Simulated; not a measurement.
# YGa4Ti2, PBE: a self-consistent calculation at fixed positions

Program: an electronic-structure code (development build), plane waves with its own PAW datasets. The cell matches entry 1522456 of the Crystallography Open Database, at 1.002 times its volume per atom.

## Input

Lengths are in Å, energies in eV and positions fractional. Keys for the starting density, mixing and convergence are left out.

```yaml
crystal:
  lattice:
    - [-3.358104, 3.358104, 2.743719]
    - [3.358104, -3.358104, 2.743719]
    - [3.358104, 3.358104, -2.743719]
  atoms:
    - { symbol: "Y", position: [0.0, 0.0, 0.0] }
    - { symbol: Ga, position: [0.303, 0.303, 0.606] }
    - { symbol: Ga, position: [0.303, 0.697, 0.0] }
    - { symbol: Ga, position: [0.697, 0.697, 0.394] }
    - { symbol: Ga, position: [0.697, 0.303, 0.0] }
    - { symbol: Ti, position: [0.75, 0.25, 0.5] }
    - { symbol: Ti, position: [0.25, 0.75, 0.5] }
kpoints:
  mp_grid: { grid: [4, 4, 4], shift: [0.0, 0.0, 0.0] }
magnetization:
  spin_polarized: false
scf:
  occupations: { method: fermi_dirac }
  lower_state_search: "off"
hamiltonian:
  pseudopotentials: { kind: paw }
  xc: pbe
basis:
  ecutwfc: 420
```

## Result

- Free energy: -23983.9832 eV per cell, -3426.2833 eV per atom (its zero depends on the PAW datasets)
- Energy extrapolated to zero smearing: -23983.8919 eV per cell
- Valence electrons: 87
- k-points at the start of the run: 13
- Spin: not polarised

Electrons near each atom are the smooth valence density's integral over a sphere (radii in Å: Y 1.40, Ga 1.40, Ti 1.40). The spheres may overlap, only waves up to 11 Å⁻¹ are summed, and the values aren't ionic charges.

| Atom | Electrons |
|---|---|
| Y 1 | 8.87 |
| Ga 2 | 12.22 |
| Ga 3 | 12.22 |
| Ga 4 | 12.22 |
| Ga 5 | 12.22 |
| Ti 6 | 10.90 |
| Ti 7 | 10.90 |

Long-wave Fourier components of the smooth valence density, as its integral over the cell times exp(-iG·r), in electrons:

| h k l | d, Å | Re | Im |
|---|---|---|---|
| 0 0 1 | 4.749 | -6.73 | 0.00 |
| 1 -1 0 | 4.749 | -6.73 | 0.00 |
| 0 1 0 | 4.249 | -6.58 | 0.00 |
| 0 1 -1 | 4.249 | -6.58 | 0.00 |
| 1 0 0 | 4.249 | -6.58 | 0.00 |
| 1 0 -1 | 4.249 | -6.58 | 0.00 |
| 1 -1 1 | 3.358 | -8.56 | 0.00 |
| 1 -1 -1 | 3.358 | -8.56 | 0.00 |
| 1 1 -1 | 2.744 | 26.1 | 0.00 |
| 1 0 1 | 2.635 | 13.0 | 0.00 |
| 1 0 -2 | 2.635 | 13.0 | 0.00 |
| 0 1 1 | 2.635 | 13.0 | 0.00 |
| 0 1 -2 | 2.635 | 13.0 | 0.00 |
| 1 -2 0 | 2.635 | 13.0 | 0.00 |

This state isn't known to be the ground state.
